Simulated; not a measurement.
# Bi3La, r2SCAN: a self-consistent calculation at fixed positions

Program: an electronic-structure code (development build), plane waves with its own PAW datasets. The cell is a known structure type with other elements put in, then strained and with its atoms displaced. It was generated, and needn't be a real material.

## Input

Lengths are in Å, energies in eV and positions fractional. Keys for the starting density, mixing and convergence are left out.

```yaml
crystal:
  lattice:
    - [5.055545, 0.03157, 0.110231]
    - [0.03157, 4.897603, 0.090034]
    - [0.110231, 0.090034, 4.955524]
  atoms:
    - { symbol: Bi, position: [0.907484, 0.580838, 0.523478] }
    - { symbol: Bi, position: [0.42235, 0.940447, 0.507829] }
    - { symbol: Bi, position: [0.507931, 0.513271, 0.047739] }
    - { symbol: La, position: [0.037853, 0.981357, 0.966001] }
kpoints:
  mp_grid: { grid: [4, 4, 4], shift: [0.5, 0.5, 0.0] }
magnetization:
  spin_polarized: false
scf:
  occupations: { method: cold, width: 0.2322 }
  lower_state_search: "off"
hamiltonian:
  pseudopotentials: { kind: paw }
  xc: r2scan
basis:
  ecutwfc: 500
```

## Result

- Free energy: -43498.7512 eV per cell, -10874.6878 eV per atom (its zero depends on the PAW datasets)
- Energy extrapolated to zero smearing: -43498.7548 eV per cell
- Valence electrons: 56
- k-points at the start of the run: 32
- Spin: not polarised

Electrons near each atom are the smooth valence density's integral over a sphere (radii in Å: Bi 1.40, La 1.40). The spheres may overlap, only waves up to 11 Å⁻¹ are summed, and the values aren't ionic charges.

| Atom | Electrons |
|---|---|
| Bi 1 | 12.97 |
| Bi 2 | 12.98 |
| Bi 3 | 12.91 |
| La 4 | 8.28 |

Long-wave Fourier components of the smooth valence density, as its integral over the cell times exp(-iG·r), in electrons:

| h k l | d, Å | Re | Im |
|---|---|---|---|
| 1 0 0 | 5.052 | -5.10 | -0.27 |
| 0 0 1 | 4.949 | -4.86 | 0.41 |
| 0 1 0 | 4.895 | -3.73 | 11.6 |
| 1 0 1 | 3.615 | -3.71 | 3.12 |
| 0 1 1 | 3.545 | -5.32 | -3.40 |
| 1 1 0 | 3.536 | -1.13 | -9.53 |
| 1 -1 0 | 3.495 | 0.40 | -10.7 |
| 1 0 -1 | 3.461 | -3.47 | -5.86 |
| 0 1 -1 | 3.419 | -3.78 | -9.23 |
| 1 1 1 | 2.957 | 24.0 | 2.19 |
| 1 -1 1 | 2.861 | 22.7 | 4.03 |
| 1 -1 -1 | 2.849 | 19.8 | 8.71 |
| 1 1 -1 | 2.803 | 22.1 | 7.39 |
| 2 0 0 | 2.526 | 14.9 | 9.27 |

This state isn't known to be the ground state.
